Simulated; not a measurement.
# KAlS2O8, r2SCAN: a self-consistent calculation at fixed positions

Program: an electronic-structure code (development build), plane waves with its own PAW datasets. The cell matches entry 1011235 of the Crystallography Open Database, at 1.011 times its volume per atom.

## Input

Lengths are in Å, energies in eV and positions fractional. Keys for the starting density, mixing and convergence are left out.

```yaml
crystal:
  lattice:
    - [4.72347645, 0.0, 0.0]
    - [-2.36173823, 4.09065507, 0.0]
    - [0.0, 0.0, 7.98956068]
  atoms:
    - { symbol: K, position: [0.0, 0.0, 0.0] }
    - { symbol: Al, position: [0.0, 0.0, 0.5] }
    - { symbol: S, position: [0.3333, 0.6667, 0.222] }
    - { symbol: S, position: [0.6667, 0.3333, 0.778] }
    - { symbol: O, position: [0.3333, 0.6667, 0.016] }
    - { symbol: O, position: [0.6667, 0.3333, 0.984] }
    - { symbol: O, position: [0.328, 0.344, 0.317] }
    - { symbol: O, position: [0.656, 0.984, 0.317] }
    - { symbol: O, position: [0.016, 0.672, 0.317] }
    - { symbol: O, position: [0.344, 0.328, 0.683] }
    - { symbol: O, position: [0.984, 0.656, 0.683] }
    - { symbol: O, position: [0.672, 0.016, 0.683] }
kpoints:
  mp_grid: { grid: [5, 5, 3], shift: [0.0, 0.0, 0.5] }
magnetization:
  spin_polarized: false
scf:
  occupations: { method: fermi_dirac }
  lower_state_search: "off"
hamiltonian:
  pseudopotentials: { kind: paw }
  xc: r2scan
basis:
  ecutwfc: 500
```

## Result

- Free energy: -8437.1310 eV per cell, -703.0942 eV per atom (its zero depends on the PAW datasets)
- Energy extrapolated to zero smearing: -8437.1310 eV per cell
- Valence electrons: 72
- k-points at the start of the run: 24
- Spin: not polarised

Electrons near each atom are the smooth valence density's integral over a sphere (radii in Å: K 1.40, Al 1.40, S 1.32, O 0.95). The spheres may overlap, only waves up to 11 Å⁻¹ are summed, and the values aren't ionic charges.

| Atom | Electrons |
|---|---|
| K 1 | 7.90 |
| Al 2 | 1.76 |
| S 3 | 6.97 |
| S 4 | 6.97 |
| O 5 | 5.64 |
| O 6 | 5.64 |
| O 7 | 5.67 |
| O 8 | 5.67 |
| O 9 | 5.67 |
| O 10 | 5.67 |
| O 11 | 5.67 |
| O 12 | 5.67 |

Long-wave Fourier components of the smooth valence density, as its integral over the cell times exp(-iG·r), in electrons:

| h k l | d, Å | Re | Im |
|---|---|---|---|
| 0 0 1 | 7.990 | 4.99 | 0.00 |
| 1 0 0 | 4.091 | -1.62 | 0.00 |
| 0 1 0 | 4.091 | -1.62 | 0.00 |
| 1 -1 0 | 4.091 | -1.63 | 0.00 |
| 0 0 2 | 3.995 | -9.66 | 0.00 |
| 0 1 1 | 3.641 | 7.21 | 0.00 |
| 0 1 -1 | 3.641 | -7.09 | 0.00 |
| 1 0 1 | 3.641 | -7.09 | 0.00 |
| 1 0 -1 | 3.641 | 7.21 | 0.00 |
| 1 -1 1 | 3.641 | 7.19 | 0.00 |
| 1 -1 -1 | 3.641 | -7.10 | 0.00 |
| 0 1 2 | 2.858 | 4.50 | 0.00 |
| 0 1 -2 | 2.858 | 1.07 | 0.00 |
| 1 0 2 | 2.858 | 1.07 | 0.00 |

This state isn't known to be the ground state.
